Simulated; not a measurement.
# SCONH5, a composed functional: a self-consistent calculation at fixed positions

Program: an electronic-structure code (development build), plane waves with its own PAW datasets. The system is an isolated atom, molecule or cluster in a periodic box.

## Input

Lengths are in Å, energies in eV and positions fractional. Keys for the starting density, mixing and convergence are left out.

```yaml
crystal:
  lattice:
    - [14.975196, 0.0, 0.0]
    - [0.0, 12.490446, 0.0]
    - [0.0, 0.0, 12.409493]
  atoms:
    - { symbol: S, position: [0.524593727, 0.411450125, 0.540226825] }
    - { symbol: C, position: [0.601779042, 0.520400669, 0.535025814] }
    - { symbol: O, position: [0.457873394, 0.453181687, 0.43318383] }
    - { symbol: "N", position: [0.39924711, 0.520115428, 0.475388014] }
    - { symbol: H, position: [0.619950775, 0.533325583, 0.455423476] }
    - { symbol: H, position: [0.572798869, 0.588549875, 0.567206167] }
    - { symbol: H, position: [0.656819487, 0.501004788, 0.585865801] }
    - { symbol: H, position: [0.343180513, 0.477327828, 0.497951407] }
    - { symbol: H, position: [0.378717596, 0.570643975, 0.414134199] }
kpoints:
  mp_grid: { grid: [1, 1, 1], shift: [0, 0, 0] }
magnetization:
  spin_polarized: false
scf:
  occupations: { method: fermi_dirac }
hamiltonian:
  pseudopotentials: { kind: paw }
  xc: { exchange: pbesol, correlation: pbesol, exx: { coeff: 0.238 } }
basis:
  ecutwfc: 420
```

## Result

- Free energy: -2157.2091 eV per cell, -239.6899 eV per atom (its zero depends on the PAW datasets)
- Valence electrons: 26
- k-points at the start of the run: 1
- Spin: not polarised

Electrons near each atom are the smooth valence density's integral over a sphere (radii in Å: S 1.32, C 1.06, O 0.95, N 1.02, H 0.66). The spheres may overlap, only waves up to 11 Å⁻¹ are summed, and the values aren't ionic charges.

| Atom | Electrons |
|---|---|
| S 1 | 5.74 |
| C 2 | 4.69 |
| O 3 | 5.97 |
| N 4 | 5.71 |
| H 5 | 0.94 |
| H 6 | 0.95 |
| H 7 | 0.89 |
| H 8 | 0.95 |
| H 9 | 0.94 |

Long-wave Fourier components of the smooth valence density, as its integral over the cell times exp(-iG·r), in electrons:

| h k l | d, Å | Re | Im |
|---|---|---|---|
| 1 0 0 | 14.975 | -22.0 | -0.79 |
| 0 1 0 | 12.490 | -23.7 | -2.71 |
| 0 0 1 | 12.409 | -23.9 | -0.75 |
| 1 1 0 | 9.592 | 19.9 | 3.79 |
| 1 -1 0 | 9.592 | 20.1 | -2.00 |
| 1 0 1 | 9.555 | 17.9 | 1.56 |
| 1 0 -1 | 9.555 | 22.7 | 0.01 |
| 0 1 1 | 8.803 | 21.8 | 3.32 |
| 0 1 -1 | 8.803 | 21.9 | 1.55 |
| 1 1 1 | 7.589 | -16.0 | -4.40 |
| 1 1 -1 | 7.589 | -20.6 | -2.59 |
| 1 -1 1 | 7.589 | -16.3 | 0.80 |
| 1 -1 -1 | 7.589 | -20.7 | 2.63 |
| 2 0 0 | 7.488 | 12.5 | 1.53 |

This state isn't known to be the ground state.
